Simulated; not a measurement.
# La2S2O2Ag2, Hartree-Fock: a self-consistent calculation at fixed positions

Program: an electronic-structure code (development build), plane waves with its own PAW datasets. The cell is strained, with displaced atoms. It was generated, and needn't be a real material.

## Input

Lengths are in Å, energies in eV and positions fractional. Keys for the starting density, mixing and convergence are left out.

```yaml
crystal:
  lattice:
    - [4.042537, 0.007234, -0.006085]
    - [0.007234, 4.034853, 0.004926]
    - [-0.01356, 0.010978, 9.008899]
  atoms:
    - { symbol: La, position: [0.265872, 0.255561, 0.135672] }
    - { symbol: La, position: [0.720663, 0.70979, 0.886019] }
    - { symbol: S, position: [0.171838, 0.262843, 0.697924] }
    - { symbol: S, position: [0.683757, 0.777379, 0.2888] }
    - { symbol: O, position: [0.788372, 0.257172, 0.008436] }
    - { symbol: O, position: [0.196851, 0.780823, 0.031299] }
    - { symbol: Ag, position: [0.76078, 0.291896, 0.475726] }
    - { symbol: Ag, position: [0.242362, 0.756653, 0.5047] }
kpoints:
  mp_grid: { grid: [3, 3, 1], shift: [0, 0, 0] }
magnetization:
  spin_polarized: false
scf:
  occupations: { method: fermi_dirac }
hamiltonian:
  pseudopotentials: { kind: paw }
  xc: hf
basis:
  ecutwfc: 420
```

## Result

The hybrid ran on the mesh above. Its free energy and density were then corrected to a 5×5×2 mesh, by adding the change that a PBE run showed between the two meshes.

- Free energy: -30331.5525 eV per cell, -3791.4441 eV per atom (its zero depends on the PAW datasets)
- Valence electrons: 84
- k-points at the start of the run: 5
- Spin: not polarised

Electrons near each atom are the smooth valence density's integral over a sphere (radii in Å: La 1.40, S 1.32, O 0.95, Ag 1.40). The spheres may overlap, only waves up to 11 Å⁻¹ are summed, and the values aren't ionic charges.

| Atom | Electrons |
|---|---|
| La 1 | 8.28 |
| La 2 | 8.15 |
| S 3 | 5.42 |
| S 4 | 5.48 |
| O 5 | 5.97 |
| O 6 | 5.95 |
| Ag 7 | 18.11 |
| Ag 8 | 18.08 |

Long-wave Fourier components of the smooth valence density, as its integral over the cell times exp(-iG·r), in electrons:

| h k l | d, Å | Re | Im |
|---|---|---|---|
| 0 0 1 | 9.009 | -13.8 | -4.76 |
| 0 0 2 | 4.504 | 33.9 | 0.39 |
| 1 0 0 | 4.043 | 3.38 | 0.14 |
| 0 1 0 | 4.035 | -3.81 | 0.16 |
| 1 0 -1 | 3.692 | -0.74 | -1.28 |
| 0 1 1 | 3.686 | 0.45 | -1.37 |
| 1 0 1 | 3.684 | 0.74 | 3.40 |
| 0 1 -1 | 3.679 | 4.91 | 1.04 |
| 1 0 -2 | 3.013 | 20.3 | 2.74 |
| 0 1 2 | 3.009 | -7.42 | -0.35 |
| 1 0 2 | 3.004 | -12.4 | -1.44 |
| 0 0 3 | 3.003 | -17.1 | -6.23 |
| 0 1 -2 | 3.002 | 2.64 | 3.25 |
| 1 1 0 | 2.861 | 21.3 | -7.19 |

This state isn't known to be the ground state.
